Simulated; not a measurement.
# Hg2Cl2, r2SCAN with spin-orbit coupling: a self-consistent calculation at fixed positions

Program: an electronic-structure code (development build), plane waves with its own PAW datasets. The cell matches entry 9008978 of the Crystallography Open Database, at 1.036 times its volume per atom.

## Input

Lengths are in Å, energies in eV and positions fractional. Keys for the starting density, mixing and convergence are left out.

```yaml
crystal:
  lattice:
    - [0.0, 4.531088, 0.0]
    - [4.531088, 0.0, 0.0]
    - [2.265544, 2.265544, -5.519671]
  atoms:
    - { symbol: Hg, position: [0.116, 0.116, 0.768] }
    - { symbol: Hg, position: [0.884, 0.884, 0.232] }
    - { symbol: Cl, position: [0.347, 0.347, 0.306] }
    - { symbol: Cl, position: [0.653, 0.653, 0.694] }
kpoints:
  mp_grid: { grid: [4, 4, 3], shift: [0.0, 0.0, 0.0] }
magnetization:
  noncollinear: true
  spin_orbit: true
scf:
  occupations: { method: cold, width: 0.0161 }
hamiltonian:
  pseudopotentials: { kind: paw_fr }
  xc: r2scan
basis:
  ecutwfc: 500
```

## Result

- Free energy: -29774.8659 eV per cell, -7443.7165 eV per atom (its zero depends on the PAW datasets)
- Energy extrapolated to zero smearing: -29774.8659 eV per cell
- Valence electrons: 54
- k-points at the start of the run: 17
- Spin: spinor wavefunctions, with every site's spin moment under 0.01 μB

Electrons near each atom are the smooth valence density's integral over a sphere (radii in Å: Hg 1.40, Cl 1.28). The spheres may overlap, only waves up to 11 Å⁻¹ are summed, and the values aren't ionic charges.

| Atom | Electrons |
|---|---|
| Hg 1 | 18.49 |
| Hg 2 | 18.49 |
| Cl 3 | 6.16 |
| Cl 4 | 6.16 |

Long-wave Fourier components of the smooth valence density, as its integral over the cell times exp(-iG·r), in electrons:

| h k l | d, Å | Re | Im |
|---|---|---|---|
| 0 1 0 | 4.192 | 17.4 | 0.00 |
| 0 1 1 | 4.192 | 17.4 | 0.00 |
| 1 0 0 | 4.192 | 17.4 | 0.00 |
| 1 0 1 | 4.192 | 17.4 | 0.00 |
| 1 1 1 | 3.204 | 33.9 | 0.00 |
| 1 -1 0 | 3.204 | 33.9 | 0.00 |
| 0 1 2 | 2.857 | -7.34 | 0.00 |
| 0 1 -1 | 2.857 | -7.34 | 0.00 |
| 1 0 2 | 2.857 | -7.34 | 0.00 |
| 1 0 -1 | 2.857 | -7.34 | 0.00 |
| 1 1 0 | 2.771 | 0.59 | 0.00 |
| 1 1 2 | 2.771 | 0.59 | 0.00 |
| 1 -1 1 | 2.771 | 0.59 | 0.00 |
| 1 -1 -1 | 2.771 | 0.59 | 0.00 |

This state isn't known to be the ground state.
